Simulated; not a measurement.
# Be2O2, r2SCAN: a self-consistent calculation at fixed positions

Program: an electronic-structure code (development build), plane waves with its own PAW datasets. The cell matches entry 9015050 of the Crystallography Open Database, at 1.003 times its volume per atom.

## Input

Lengths are in Å, energies in eV and positions fractional. Keys for the starting density, mixing and convergence are left out.

```yaml
crystal:
  lattice:
    - [2.70788668, 0.0, 0.0]
    - [-1.35394334, 2.34509994, 0.0]
    - [0.0, 0.0, 4.39738773]
  atoms:
    - { symbol: Be, position: [0.33333, 0.66667, 0.0] }
    - { symbol: Be, position: [0.66666, 0.33333, 0.5] }
    - { symbol: O, position: [0.33333, 0.66667, 0.3775] }
    - { symbol: O, position: [0.66666, 0.33333, 0.8775] }
kpoints:
  mp_grid: { grid: [8, 8, 4], shift: [0.0, 0.0, 0.0] }
magnetization:
  spin_polarized: false
scf:
  occupations: { method: cold, width: 0.0487 }
  lower_state_search: "off"
hamiltonian:
  pseudopotentials: { kind: paw }
  xc: r2scan
basis:
  ecutwfc: 500
```

## Result

- Free energy: -1330.5446 eV per cell, -332.6361 eV per atom (its zero depends on the PAW datasets)
- Energy extrapolated to zero smearing: -1330.5446 eV per cell
- Valence electrons: 16
- k-points at the start of the run: 30
- Spin: not polarised

Electrons near each atom are the smooth valence density's integral over a sphere (radii in Å: Be 1.31, O 0.95). The spheres may overlap, only waves up to 11 Å⁻¹ are summed, and the values aren't ionic charges.

| Atom | Electrons |
|---|---|
| Be 1 | 4.33 |
| Be 2 | 4.33 |
| O 3 | 5.97 |
| O 4 | 5.97 |

Long-wave Fourier components of the smooth valence density, as its integral over the cell times exp(-iG·r), in electrons:

| h k l | d, Å | Re | Im |
|---|---|---|---|
| 0 1 0 | 2.345 | -4.01 | 0.00 |
| 1 0 0 | 2.345 | -4.01 | 0.00 |
| 1 -1 0 | 2.345 | -4.01 | 0.00 |
| 0 0 2 | 2.199 | 0.57 | 7.04 |
| 0 1 1 | 2.069 | 3.93 | -3.83 |
| 0 1 -1 | 2.069 | -3.93 | -3.83 |
| 1 0 1 | 2.069 | -3.93 | 3.83 |
| 1 0 -1 | 2.069 | 3.93 | 3.83 |
| 1 -1 1 | 2.069 | 3.93 | -3.83 |
| 1 -1 -1 | 2.069 | -3.93 | -3.83 |
| 0 1 2 | 1.604 | -0.07 | -2.09 |
| 0 1 -2 | 1.604 | -0.07 | 2.09 |
| 1 0 2 | 1.604 | -0.07 | -2.09 |
| 1 0 -2 | 1.604 | -0.07 | 2.09 |

This state isn't known to be the ground state.
